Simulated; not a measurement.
# Mn2Ga11Gd4, a composed functional: a self-consistent calculation at fixed positions

Program: an electronic-structure code (development build), plane waves with its own PAW datasets. The cell is a crystal's, with a point defect. It was generated, and needn't be a real material.

## Input

Lengths are in Å, energies in eV and positions fractional. Keys for the starting density, mixing and convergence are left out.

```yaml
crystal:
  lattice:
    - [-4.303123, 0.002098, 4.296238]
    - [4.308164, -0.004294, 4.301279]
    - [-0.006391, 8.611383, -0.002196]
  atoms:
    - { symbol: Mn, position: [0.999864, 0.004576, 0.498425] }
    - { symbol: Mn, position: [0.518723, 0.496218, 0.004609] }
    - { symbol: Ga, position: [0.292878, 0.717579, 0.490959] }
    - { symbol: Ga, position: [0.759638, 0.22082, 0.999513] }
    - { symbol: Ga, position: [0.010371, 0.011526, 0.219479] }
    - { symbol: Ga, position: [0.49734, 0.488635, 0.709687] }
    - { symbol: Ga, position: [0.707498, 0.273557, 0.493071] }
    - { symbol: Ga, position: [0.006378, 0.997789, 0.776255] }
    - { symbol: Ga, position: [0.47114, 0.497802, 0.27807] }
    - { symbol: Ga, position: [0.216975, 0.216059, 0.990182] }
    - { symbol: Ga, position: [0.724515, 0.715882, 0.496225] }
    - { symbol: Ga, position: [0.277627, 0.282505, 0.495562] }
    - { symbol: Ga, position: [0.789504, 0.766332, 0.005942] }
    - { symbol: Gd, position: [0.988179, 0.506567, 0.245874] }
    - { symbol: Gd, position: [0.524255, 0.006549, 0.752243] }
    - { symbol: Gd, position: [0.01443, 0.492227, 0.752059] }
    - { symbol: Gd, position: [0.524375, 0.000186, 0.244111] }
kpoints:
  mp_grid: { grid: [3, 3, 2], shift: [0.0, 0.0, 0.0] }
magnetization:
  spin_polarized: false
scf:
  occupations: { method: methfessel_paxton, width: 0.0301 }
  lower_state_search: "off"
hamiltonian:
  pseudopotentials: { kind: paw }
  xc: { exchange: b88, correlation: vwn5 }
basis:
  ecutwfc: 420
```

## Result

- Free energy: -87688.7501 eV per cell, -5158.1618 eV per atom (its zero depends on the PAW datasets)
- Energy extrapolated to zero smearing: -87688.7501 eV per cell
- Valence electrons: 245
- k-points at the start of the run: 10
- Spin: not polarised

Electrons near each atom are the smooth valence density's integral over a sphere (radii in Å: Mn 1.40, Ga 1.40, Gd 1.40). The spheres may overlap, only waves up to 11 Å⁻¹ are summed, and the values aren't ionic charges.

| Atom | Electrons |
|---|---|
| Mn 1 | 14.75 |
| Mn 2 | 14.70 |
| Ga 3 | 12.28 |
| Ga 4 | 12.37 |
| Ga 5 | 12.21 |
| Ga 6 | 12.32 |
| Ga 7 | 12.32 |
| Ga 8 | 12.21 |
| Ga 9 | 12.37 |
| Ga 10 | 12.23 |
| Ga 11 | 12.28 |
| Ga 12 | 12.38 |
| Ga 13 | 12.27 |
| Gd 14 | 16.01 |
| Gd 15 | 16.01 |
| Gd 16 | 15.98 |
| Gd 17 | 16.00 |

Long-wave Fourier components of the smooth valence density, as its integral over the cell times exp(-iG·r), in electrons:

| h k l | d, Å | Re | Im |
|---|---|---|---|
| 0 0 1 | 8.611 | -11.7 | -2.23 |
| 0 1 0 | 6.088 | -3.13 | -14.6 |
| 1 0 0 | 6.081 | -3.60 | 14.2 |
| 0 1 -1 | 4.974 | -5.88 | -11.5 |
| 1 0 1 | 4.969 | -0.93 | 13.6 |
| 0 1 1 | 4.968 | -0.34 | -9.50 |
| 1 0 -1 | 4.965 | -3.35 | 12.1 |
| 0 0 2 | 4.306 | 6.44 | 0.34 |
| 1 -1 0 | 4.306 | 27.1 | 4.44 |
| 1 1 0 | 4.299 | 6.20 | 5.78 |
| 1 -1 1 | 3.853 | 6.64 | -1.48 |
| 1 -1 -1 | 3.849 | 6.41 | -1.74 |
| 1 1 -1 | 3.847 | -10.9 | -0.58 |
| 1 1 1 | 3.845 | -13.1 | -2.52 |

This state isn't known to be the ground state.
